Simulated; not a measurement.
# Eu2Os3B5, a composed functional: a self-consistent calculation at fixed positions

Program: an electronic-structure code (development build), plane waves with its own PAW datasets. The cell is strained, with displaced atoms. It was generated, and needn't be a real material.

## Input

Lengths are in Å, energies in eV and positions fractional. Keys for the starting density, mixing and convergence are left out.

```yaml
crystal:
  lattice:
    - [0.002122, 4.019714, 0.025096]
    - [0.521563, -1.976773, 5.421363]
    - [6.767961, -2.006402, -0.184549]
  atoms:
    - { symbol: Eu, position: [0.052304, 0.438123, 0.202492] }
    - { symbol: Eu, position: [0.408089, 0.546579, 0.764751] }
    - { symbol: Os, position: [0.846182, 0.846863, 0.414013] }
    - { symbol: Os, position: [0.568619, 0.134827, 0.618781] }
    - { symbol: B, position: [0.500785, 0.05489, 0.867332] }
    - { symbol: B, position: [0.518027, 0.9084, 0.114452] }
    - { symbol: Os, position: [0.976689, 0.989546, 0.995289] }
    - { symbol: B, position: [0.741929, 0.500033, 0.489778] }
    - { symbol: B, position: [0.399763, 0.971443, 0.314208] }
    - { symbol: B, position: [0.095621, 0.029826, 0.684439] }
kpoints:
  mp_grid: { grid: [5, 4, 3], shift: [0.5, 0.5, 0.5] }
magnetization:
  spin_polarized: false
scf:
  occupations: { method: cold, width: 0.0492 }
hamiltonian:
  pseudopotentials: { kind: paw }
  xc: { exchange: r2scan, correlation: pbe }
basis:
  ecutwfc: 500
```

## Result

- Free energy: -52515.5174 eV per cell, -5251.5517 eV per atom (its zero depends on the PAW datasets)
- Energy extrapolated to zero smearing: -52515.5165 eV per cell
- Valence electrons: 97
- k-points at the start of the run: 30
- Spin: not polarised

Electrons near each atom are the smooth valence density's integral over a sphere (radii in Å: Eu 1.40, Os 1.40, B 1.15). The spheres may overlap, only waves up to 11 Å⁻¹ are summed, and the values aren't ionic charges.

| Atom | Electrons |
|---|---|
| Eu 1 | 14.68 |
| Eu 2 | 14.71 |
| Os 3 | 15.29 |
| Os 4 | 15.54 |
| B 5 | 3.87 |
| B 6 | 3.27 |
| Os 7 | 15.17 |
| B 8 | 3.13 |
| B 9 | 3.07 |
| B 10 | 3.37 |

Long-wave Fourier components of the smooth valence density, as its integral over the cell times exp(-iG·r), in electrons:

| h k l | d, Å | Re | Im |
|---|---|---|---|
| 0 0 1 | 6.754 | -3.72 | 3.41 |
| 0 1 0 | 5.445 | 10.3 | 1.06 |
| 0 1 1 | 4.393 | 4.24 | 0.09 |
| 0 1 -1 | 4.100 | -5.88 | -3.46 |
| 1 0 0 | 3.669 | 4.62 | 5.31 |
| 1 -1 -1 | 3.642 | 2.14 | 3.99 |
| 1 0 -1 | 3.623 | 8.22 | 14.6 |
| 1 -1 0 | 3.596 | 7.60 | 9.60 |
| 0 0 2 | 3.377 | -3.93 | -4.45 |
| 0 1 2 | 2.965 | 9.87 | 6.40 |
| 1 0 1 | 2.933 | 14.1 | -32.0 |
| 1 -1 -2 | 2.919 | 12.5 | -31.5 |
| 1 0 -2 | 2.864 | 14.2 | 9.84 |
| 1 -1 1 | 2.850 | 5.86 | 12.6 |

This state isn't known to be the ground state.
